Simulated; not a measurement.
# Cu3SbSe4, PBE: a self-consistent calculation at fixed positions

Program: an electronic-structure code (development build), plane waves with its own PAW datasets. The cell is strained, with displaced atoms. It was generated, and needn't be a real material.

## Input

Lengths are in Å, energies in eV and positions fractional. Keys for the starting density, mixing and convergence are left out.

```yaml
crystal:
  lattice:
    - [0.014732, 5.755914, 0.021192]
    - [5.710284, 0.014732, -0.01943]
    - [2.881866, 2.864209, -5.775226]
  atoms:
    - { symbol: Cu, position: [0.474753, 0.470492, 0.00859] }
    - { symbol: Sb, position: [0.993316, 0.01223, 0.03335] }
    - { symbol: Se, position: [0.600503, 0.675756, 0.225345] }
    - { symbol: Se, position: [0.39025, 0.90831, 0.707339] }
    - { symbol: Se, position: [0.15637, 0.13839, 0.305016] }
    - { symbol: Se, position: [0.899996, 0.368033, 0.69735] }
    - { symbol: Cu, position: [0.769761, 0.265334, 0.494926] }
    - { symbol: Cu, position: [0.283748, 0.71958, 0.480179] }
kpoints:
  mp_grid: { grid: [4, 4, 3], shift: [0.5, 0.0, 0.5] }
magnetization:
  spin_polarized: false
scf:
  occupations: { method: fermi_dirac }
  lower_state_search: "off"
hamiltonian:
  pseudopotentials: { kind: paw }
  xc: pbe
basis:
  ecutwfc: 420
```

## Result

- Free energy: -48236.0253 eV per cell, -6029.5032 eV per atom (its zero depends on the PAW datasets)
- Energy extrapolated to zero smearing: -48235.9638 eV per cell
- Valence electrons: 136
- k-points at the start of the run: 24
- Spin: not polarised

Electrons near each atom are the smooth valence density's integral over a sphere (radii in Å: Cu 1.40, Sb 1.40, Se 1.40). The spheres may overlap, only waves up to 11 Å⁻¹ are summed, and the values aren't ionic charges.

| Atom | Electrons |
|---|---|
| Cu 1 | 18.40 |
| Sb 2 | 13.03 |
| Se 3 | 15.34 |
| Se 4 | 14.95 |
| Se 5 | 15.10 |
| Se 6 | 15.21 |
| Cu 7 | 18.74 |
| Cu 8 | 18.87 |

Long-wave Fourier components of the smooth valence density, as its integral over the cell times exp(-iG·r), in electrons:

| h k l | d, Å | Re | Im |
|---|---|---|---|
| 0 0 1 | 5.776 | -16.1 | -6.47 |
| 1 0 0 | 5.167 | -9.39 | -5.96 |
| 1 0 1 | 5.137 | -12.4 | 5.14 |
| 0 1 1 | 5.133 | 1.57 | 2.07 |
| 0 1 0 | 5.105 | -4.83 | -5.17 |
| 1 1 1 | 4.064 | -4.02 | 13.3 |
| 1 -1 0 | 4.043 | -5.41 | 13.1 |
| 1 -1 -1 | 3.328 | 53.8 | 38.6 |
| 1 1 0 | 3.324 | 43.8 | -43.9 |
| 1 1 2 | 3.323 | 52.3 | 39.6 |
| 1 -1 1 | 3.297 | 61.6 | -47.9 |
| 1 0 -1 | 3.211 | -5.62 | -0.96 |
| 0 1 2 | 3.203 | -10.0 | -2.59 |
| 1 0 2 | 3.190 | 7.62 | 3.22 |

This state isn't known to be the ground state.
